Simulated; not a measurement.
# NaScTe2, r2SCAN: a self-consistent calculation at fixed positions

Program: an electronic-structure code (development build), plane waves with its own PAW datasets. The cell is strained, with displaced atoms. It was generated, and needn't be a real material.

## Input

Lengths are in Å, energies in eV and positions fractional. Keys for the starting density, mixing and convergence are left out.

```yaml
crystal:
  lattice:
    - [4.242735, -0.002278, 0.010802]
    - [-2.123341, 3.632304, -0.014454]
    - [-2.102806, 1.192927, 7.495316]
  atoms:
    - { symbol: Na, position: [0.000641, 0.91411, 0.982698] }
    - { symbol: Sc, position: [0.515509, 0.586582, 0.50019] }
    - { symbol: Te, position: [0.204975, 0.681477, 0.727041] }
    - { symbol: Te, position: [0.824326, 0.222572, 0.303192] }
kpoints:
  mp_grid: { grid: [5, 5, 3], shift: [0.0, 0.5, 0.0] }
magnetization:
  spin_polarized: false
scf:
  occupations: { method: fermi_dirac }
  lower_state_search: "off"
hamiltonian:
  pseudopotentials: { kind: paw }
  xc: r2scan
basis:
  ecutwfc: 500
```

## Result

- Free energy: -17623.7726 eV per cell, -4405.9431 eV per atom (its zero depends on the PAW datasets)
- Energy extrapolated to zero smearing: -17623.7725 eV per cell
- Valence electrons: 52
- k-points at the start of the run: 38
- Spin: not polarised

Electrons near each atom are the smooth valence density's integral over a sphere (radii in Å: Na 1.40, Sc 1.40, Te 1.40). The spheres may overlap, only waves up to 11 Å⁻¹ are summed, and the values aren't ionic charges.

| Atom | Electrons |
|---|---|
| Na 1 | 8.22 |
| Sc 2 | 9.57 |
| Te 3 | 14.30 |
| Te 4 | 14.32 |

Long-wave Fourier components of the smooth valence density, as its integral over the cell times exp(-iG·r), in electrons:

| h k l | d, Å | Re | Im |
|---|---|---|---|
| 0 0 1 | 7.504 | -8.33 | 1.60 |
| 0 0 2 | 3.752 | -5.21 | 5.32 |
| 1 0 0 | 3.615 | 7.93 | -0.07 |
| 1 -1 -1 | 3.613 | -0.99 | -7.41 |
| 0 1 0 | 3.588 | -2.71 | 6.54 |
| 1 -1 0 | 3.492 | -6.80 | 7.41 |
| 1 0 -1 | 3.480 | -7.20 | -1.54 |
| 0 1 1 | 3.451 | -7.82 | -3.47 |
| 1 0 1 | 3.072 | 28.5 | -2.85 |
| 1 -1 -2 | 3.062 | 28.8 | -5.60 |
| 0 1 -1 | 3.058 | 29.1 | 6.86 |
| 1 -1 1 | 2.852 | 7.91 | -9.37 |
| 1 0 -2 | 2.838 | 2.27 | -0.69 |
| 0 1 2 | 2.820 | 9.75 | 8.77 |

This state isn't known to be the ground state.
